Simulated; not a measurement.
# ScAu2, PBE: a self-consistent calculation at fixed positions

Program: an electronic-structure code (development build), plane waves with its own PAW datasets. The cell is a known structure type with other elements put in, at an estimated volume. It was generated, and needn't be a real material.

## Input

Lengths are in Å, energies in eV and positions fractional. Keys for the starting density, mixing and convergence are left out.

```yaml
crystal:
  lattice:
    - [0.0, 2.878199, 2.878199]
    - [2.878199, 0.0, 2.878199]
    - [2.878199, 2.878199, 0.0]
  atoms:
    - { symbol: Sc, position: [0.0, 0.0, 0.0] }
    - { symbol: Au, position: [0.25, 0.25, 0.25] }
    - { symbol: Au, position: [0.75, 0.75, 0.75] }
kpoints:
  mp_grid: { grid: [5, 5, 5], shift: [0.0, 0.0, 0.0] }
magnetization:
  spin_polarized: false
scf:
  occupations: { method: fermi_dirac }
  lower_state_search: "off"
hamiltonian:
  pseudopotentials: { kind: paw }
  xc: pbe
basis:
  ecutwfc: 420
```

## Result

- Free energy: -28433.2283 eV per cell, -9477.7428 eV per atom (its zero depends on the PAW datasets)
- Energy extrapolated to zero smearing: -28433.2125 eV per cell
- Valence electrons: 49
- k-points at the start of the run: 10
- Spin: not polarised

Electrons near each atom are the smooth valence density's integral over a sphere (radii in Å: Sc 1.40, Au 1.40). The spheres may overlap, only waves up to 11 Å⁻¹ are summed, and the values aren't ionic charges.

| Atom | Electrons |
|---|---|
| Sc 1 | 10.66 |
| Au 2 | 18.29 |
| Au 3 | 18.29 |

Long-wave Fourier components of the smooth valence density, as its integral over the cell times exp(-iG·r), in electrons:

| h k l | d, Å | Re | Im |
|---|---|---|---|
| 0 0 1 | 3.324 | 6.92 | 0.00 |
| 0 1 0 | 3.324 | 6.92 | 0.00 |
| 1 0 0 | 3.324 | 6.92 | 0.00 |
| 1 1 1 | 3.324 | 6.92 | 0.00 |
| 0 1 1 | 2.878 | -16.3 | 0.00 |
| 1 0 1 | 2.878 | -16.3 | 0.00 |
| 1 1 0 | 2.878 | -16.3 | 0.00 |
| 0 1 -1 | 2.035 | 18.7 | 0.00 |
| 1 0 -1 | 2.035 | 18.7 | 0.00 |
| 1 1 2 | 2.035 | 18.7 | 0.00 |
| 1 2 1 | 2.035 | 18.7 | 0.00 |
| 1 -1 0 | 2.035 | 18.7 | 0.00 |
| 2 1 1 | 2.035 | 18.7 | 0.00 |
| 0 1 2 | 1.736 | 3.19 | 0.00 |

This state isn't known to be the ground state.
